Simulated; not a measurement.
# Y2Cr2O8, PBE: a self-consistent calculation at fixed positions

Program: an electronic-structure code (development build), plane waves with its own PAW datasets. The cell matches entry 1008143 of the Crystallography Open Database, at 1.038 times its volume per atom.

## Input

Lengths are in Å, energies in eV and positions fractional. Keys for the starting density, mixing and convergence are left out.

```yaml
crystal:
  lattice:
    - [-3.600092, 3.600092, 3.164254]
    - [3.600092, -3.600092, 3.164254]
    - [3.600092, 3.600092, -3.164254]
  atoms:
    - { symbol: "Y", position: [0.0, 0.0, 0.0] }
    - { symbol: "Y", position: [0.75, 0.25, 0.5] }
    - { symbol: Cr, position: [0.5, 0.5, 0.0] }
    - { symbol: Cr, position: [0.25, 0.75, 0.5] }
    - { symbol: O, position: [0.514, 0.332, 0.182] }
    - { symbol: O, position: [0.082, 0.4, 0.318] }
    - { symbol: O, position: [0.15, 0.332, 0.818] }
    - { symbol: O, position: [0.082, 0.764, 0.682] }
    - { symbol: O, position: [0.236, 0.918, 0.318] }
    - { symbol: O, position: [0.668, 0.486, 0.818] }
    - { symbol: O, position: [0.6, 0.918, 0.682] }
    - { symbol: O, position: [0.668, 0.85, 0.182] }
kpoints:
  mp_grid: { grid: [4, 4, 4], shift: [0.0, 0.0, 0.0] }
magnetization:
  spin_polarized: false
scf:
  occupations: { method: fermi_dirac }
  lower_state_search: "off"
hamiltonian:
  pseudopotentials: { kind: paw }
  xc: pbe
basis:
  ecutwfc: 420
```

## Result

- Free energy: -19004.0107 eV per cell, -1583.6676 eV per atom (its zero depends on the PAW datasets)
- Energy extrapolated to zero smearing: -19003.8462 eV per cell
- Valence electrons: 98
- k-points at the start of the run: 13
- Spin: not polarised

Electrons near each atom are the smooth valence density's integral over a sphere (radii in Å: Y 1.40, Cr 1.40, O 0.95). The spheres may overlap, only waves up to 11 Å⁻¹ are summed, and the values aren't ionic charges.

| Atom | Electrons |
|---|---|
| Y 1 | 8.81 |
| Y 2 | 8.81 |
| Cr 3 | 16.27 |
| Cr 4 | 16.27 |
| O 5 | 5.73 |
| O 6 | 5.73 |
| O 7 | 5.73 |
| O 8 | 5.73 |
| O 9 | 5.73 |
| O 10 | 5.73 |
| O 11 | 5.73 |
| O 12 | 5.73 |

Long-wave Fourier components of the smooth valence density, as its integral over the cell times exp(-iG·r), in electrons:

| h k l | d, Å | Re | Im |
|---|---|---|---|
| 0 1 0 | 4.753 | -5.82 | 5.82 |
| 0 1 -1 | 4.753 | -5.82 | -5.82 |
| 1 0 0 | 4.753 | -5.82 | -5.82 |
| 1 0 -1 | 4.753 | -5.82 | 5.82 |
| 1 -1 -1 | 3.600 | 39.5 | 0.00 |
| 1 -1 1 | 3.600 | 39.5 | 0.00 |
| 0 1 1 | 2.870 | -11.0 | -11.0 |
| 1 0 1 | 2.870 | -11.0 | 11.0 |
| 1 0 -2 | 2.870 | -11.0 | -11.0 |
| 1 -2 0 | 2.870 | -11.0 | 11.0 |
| 1 -2 1 | 2.870 | -11.0 | -11.0 |
| 2 -1 0 | 2.870 | -11.0 | 11.0 |
| 2 -1 -1 | 2.870 | -11.0 | -11.0 |
| 0 1 -2 | 2.870 | -11.0 | 11.0 |

This state isn't known to be the ground state.
